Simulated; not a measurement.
# Mn2Cl2, PBE +U with spin-orbit coupling: a self-consistent calculation at fixed positions

Program: an electronic-structure code (development build), plane waves with its own PAW datasets. The cell is a known structure type with other elements put in, then strained and with its atoms displaced. It was generated, and needn't be a real material.

## Input

Lengths are in Å, energies in eV and positions fractional. Keys for the starting density, mixing and convergence are left out.

```yaml
crystal:
  lattice:
    - [4.054985, -0.082395, -0.001518]
    - [-2.098848, 3.640381, -0.043915]
    - [-0.002425, -0.082395, 6.820968]
  atoms:
    - { symbol: Mn, position: [0.374805, 0.648505, 0.014528], spin: 4.5, spin_axis: [-0.49272, 0.82872, 0.26542] }
    - { symbol: Mn, position: [0.697486, 0.382715, 0.507255], spin: 4.5, spin_axis: [-0.49272, 0.82872, 0.26542] }
    - { symbol: Cl, position: [0.262246, 0.6132, 0.377635] }
    - { symbol: Cl, position: [0.661926, 0.299054, 0.8715] }
kpoints:
  mp_grid: { grid: [5, 5, 3], shift: [0.5, 0.5, 0.0] }
magnetization:
  noncollinear: true
  spin_orbit: true
scf:
  occupations: { method: fermi_dirac }
hamiltonian:
  pseudopotentials: { kind: paw_fr }
  xc: pbe
  hubbard:
    projectors: all-electron-ortho-atomic
    sites: [{ species: Mn, l: d, u_eff: 6.29 }]
basis:
  ecutwfc: 420
```

## Result

- Free energy: -9954.0066 eV per cell, -2488.5017 eV per atom (its zero depends on the PAW datasets)
- Energy extrapolated to zero smearing: -9953.9997 eV per cell
- Valence electrons: 44
- k-points at the start of the run: 75
- Spin: spinor wavefunctions
- Total spin moment of the cell: about (0.1, 0.0, 0.0) μB

Electrons near each atom are the smooth valence density's integral over a sphere (radii in Å: Mn 1.40, Cl 1.28). The spheres may overlap, only waves up to 11 Å⁻¹ are summed, and the values aren't ionic charges. The spin moments are the program's own, under a smooth weight round each atom that overlaps its neighbours', so an atom can show some of a neighbour's spin and they needn't add up to the total.

| Atom | Electrons | Spin moment (x, y, z), μB |
|---|---|---|
| Mn 1 | 14.05 | -0.19, -1.79, -2.88 |
| Mn 2 | 14.23 | 0.23, 1.79, 2.88 |
| Cl 3 | 6.35 | 0.01, 0.04, 0.07 |
| Cl 4 | 6.27 | 0.00, -0.01, -0.02 |

Eigenvalues of the Hubbard occupation matrices (spin and orbital together):

- Mn 1 3d: 0.01 0.02 0.02 0.02 0.95 0.98 0.98 0.99 0.99 0.99
- Mn 2 3d: 0.01 0.02 0.03 0.03 0.93 0.96 0.98 0.99 0.99 0.99

Long-wave Fourier components of the smooth valence density, as its integral over the cell times exp(-iG·r), in electrons:

| h k l | d, Å | Re | Im |
|---|---|---|---|
| 0 0 1 | 6.819 | -0.22 | -0.46 |
| 0 1 0 | 3.596 | -20.0 | 0.25 |
| 1 -1 0 | 3.593 | -11.7 | 1.06 |
| 1 0 0 | 3.472 | -14.1 | 2.10 |
| 0 0 2 | 3.410 | 22.2 | 5.24 |
| 0 1 -1 | 3.214 | -2.58 | 10.3 |
| 1 -1 1 | 3.193 | 8.31 | 16.2 |
| 1 -1 -1 | 3.164 | -3.08 | 16.6 |
| 0 1 1 | 3.149 | 8.09 | 13.1 |
| 1 0 -1 | 3.110 | 0.77 | -12.2 |
| 1 0 1 | 3.078 | -11.1 | -13.5 |
| 0 1 -2 | 2.505 | -14.0 | 2.19 |
| 1 -1 2 | 2.487 | -4.28 | -1.98 |
| 1 -1 -2 | 2.460 | -5.76 | 3.33 |

This state isn't known to be the ground state.
